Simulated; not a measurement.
# InAs2B6K2, PBE: a self-consistent calculation at fixed positions

Program: an electronic-structure code (development build), plane waves with its own PAW datasets. The cell is a known structure type with other elements put in, then strained and with its atoms displaced. It was generated, and needn't be a real material.

## Input

Lengths are in Å, energies in eV and positions fractional. Keys for the starting density, mixing and convergence are left out.

```yaml
crystal:
  lattice:
    - [2.788029, 4.874457, -0.109578]
    - [-2.925044, 4.953563, -0.020905]
    - [-0.095103, -0.080796, 6.223856]
  atoms:
    - { symbol: In, position: [0.980155, 0.026301, 0.997634] }
    - { symbol: As, position: [0.290635, 0.350615, 0.089259] }
    - { symbol: As, position: [0.633646, 0.695262, 0.911538] }
    - { symbol: B, position: [0.13453, 0.209941, 0.216313] }
    - { symbol: B, position: [0.644872, 0.121713, 0.245466] }
    - { symbol: B, position: [0.210896, 0.68176, 0.222048] }
    - { symbol: B, position: [0.862174, 0.796692, 0.786532] }
    - { symbol: B, position: [0.319951, 0.896324, 0.769312] }
    - { symbol: B, position: [0.784052, 0.309418, 0.784105] }
    - { symbol: K, position: [0.347519, 0.34391, 0.618924] }
    - { symbol: K, position: [0.677845, 0.665384, 0.383912] }
kpoints:
  mp_grid: { grid: [4, 4, 3], shift: [0.0, 0.0, 0.5] }
magnetization:
  spin_polarized: false
scf:
  occupations: { method: fermi_dirac }
  lower_state_search: "off"
hamiltonian:
  pseudopotentials: { kind: paw }
  xc: pbe
basis:
  ecutwfc: 420
```

## Result

- Free energy: -19299.0165 eV per cell, -1754.4560 eV per atom (its zero depends on the PAW datasets)
- Energy extrapolated to zero smearing: -19298.9214 eV per cell
- Valence electrons: 79
- k-points at the start of the run: 26
- Spin: not polarised

Electrons near each atom are the smooth valence density's integral over a sphere (radii in Å: In 1.40, As 1.40, B 1.15, K 1.40). The spheres may overlap, only waves up to 11 Å⁻¹ are summed, and the values aren't ionic charges.

| Atom | Electrons |
|---|---|
| In 1 | 12.35 |
| As 2 | 15.04 |
| As 3 | 14.89 |
| B 4 | 3.14 |
| B 5 | 2.51 |
| B 6 | 2.62 |
| B 7 | 2.75 |
| B 8 | 2.85 |
| B 9 | 2.69 |
| K 10 | 8.01 |
| K 11 | 7.99 |

Long-wave Fourier components of the smooth valence density, as its integral over the cell times exp(-iG·r), in electrons:

| h k l | d, Å | Re | Im |
|---|---|---|---|
| 0 0 1 | 6.220 | 25.0 | 0.16 |
| 0 1 0 | 4.998 | -6.00 | -0.06 |
| 1 1 0 | 4.911 | -8.08 | -0.87 |
| 1 0 0 | 4.876 | -6.67 | -1.21 |
| 0 1 1 | 3.922 | -1.48 | 1.45 |
| 1 0 -1 | 3.915 | 11.8 | 1.22 |
| 1 1 -1 | 3.906 | -3.05 | -4.20 |
| 0 1 -1 | 3.870 | 11.0 | -2.05 |
| 1 1 1 | 3.805 | 7.88 | 0.23 |
| 1 0 1 | 3.765 | -1.51 | -4.25 |
| 0 0 2 | 3.110 | 9.92 | 0.56 |
| 1 2 0 | 2.876 | 33.5 | -3.92 |
| 1 -1 0 | 2.855 | 32.3 | 8.62 |
| 2 1 0 | 2.806 | 31.7 | 4.88 |

This state isn't known to be the ground state.
